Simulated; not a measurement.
# Tm2Se2, r2SCAN +U: a self-consistent calculation at fixed positions

Program: an electronic-structure code (development build), plane waves with its own PAW datasets. The cell is a known structure type with other elements put in, at an estimated volume. It was generated, and needn't be a real material.

## Input

Lengths are in Å, energies in eV and positions fractional. Keys for the starting density, mixing and convergence are left out.

```yaml
crystal:
  lattice:
    - [5.85495276, 2.92747638, 2.92747638]
    - [2.92747638, 5.85495276, 2.92747638]
    - [2.92747638, 2.92747638, 5.85495276]
  atoms:
    - { symbol: Tm, position: [0.0, 0.0, 0.0], spin: 1.0 }
    - { symbol: Tm, position: [0.5, 0.5, 0.5], spin: 1.0 }
    - { symbol: Se, position: [0.25, 0.25, 0.25] }
    - { symbol: Se, position: [0.75, 0.75, 0.75] }
kpoints:
  mp_grid: { grid: [5, 5, 5], shift: [0.0, 0.0, 0.0] }
magnetization:
  spin_polarized: true
scf:
  occupations: { method: fermi_dirac, width: 0.0835 }
hamiltonian:
  pseudopotentials: { kind: paw }
  xc: r2scan
  hubbard:
    projectors: all-electron-ortho-atomic
    sites: [{ species: Tm, l: f, u_eff: 4.34 }]
basis:
  ecutwfc: 500
```

## Result

- Free energy: -36809.9709 eV per cell, -9202.4927 eV per atom (its zero depends on the PAW datasets)
- Energy extrapolated to zero smearing: -36809.9533 eV per cell
- Valence electrons: 78
- k-points at the start of the run: 19
- Spin: collinear
- Total spin moment of the cell: about 2.1 μB

Electrons near each atom are the smooth valence density's integral over a sphere (radii in Å: Tm 1.40, Se 1.40). The spheres may overlap, only waves up to 11 Å⁻¹ are summed, and the values aren't ionic charges. The spin moments are the program's own, from other spheres that don't overlap.

| Atom | Electrons | Spin moment, μB |
|---|---|---|
| Tm 1 | 20.96 | 1.06 |
| Tm 2 | 20.96 | 1.06 |
| Se 3 | 15.28 | -0.01 |
| Se 4 | 15.28 | -0.01 |

Long-wave Fourier components of the smooth valence density, as its integral over the cell times exp(-iG·r), in electrons:

| h k l | d, Å | Re | Im |
|---|---|---|---|
| 0 1 1 | 3.380 | 10.2 | 0.00 |
| 1 0 1 | 3.380 | 10.2 | 0.00 |
| 1 1 0 | 3.380 | 10.2 | 0.00 |
| 2 2 2 | 3.380 | 10.2 | 0.00 |
| 1 1 2 | 2.928 | 53.0 | 0.00 |
| 1 2 1 | 2.928 | 53.0 | 0.00 |
| 2 1 1 | 2.928 | 53.0 | 0.00 |
| 3 2 3 | 2.070 | 40.3 | 0.00 |
| 0 1 -1 | 2.070 | 40.3 | 0.00 |
| 1 0 -1 | 2.070 | 40.3 | 0.00 |
| 1 -1 0 | 2.070 | 40.3 | 0.00 |
| 2 3 3 | 2.070 | 40.3 | 0.00 |
| 3 3 2 | 2.070 | 40.3 | 0.00 |
| 3 4 3 | 1.765 | 7.12 | 0.00 |

This state isn't known to be the ground state. An open f shell has many self-consistent states, and a run often ends in a higher one.
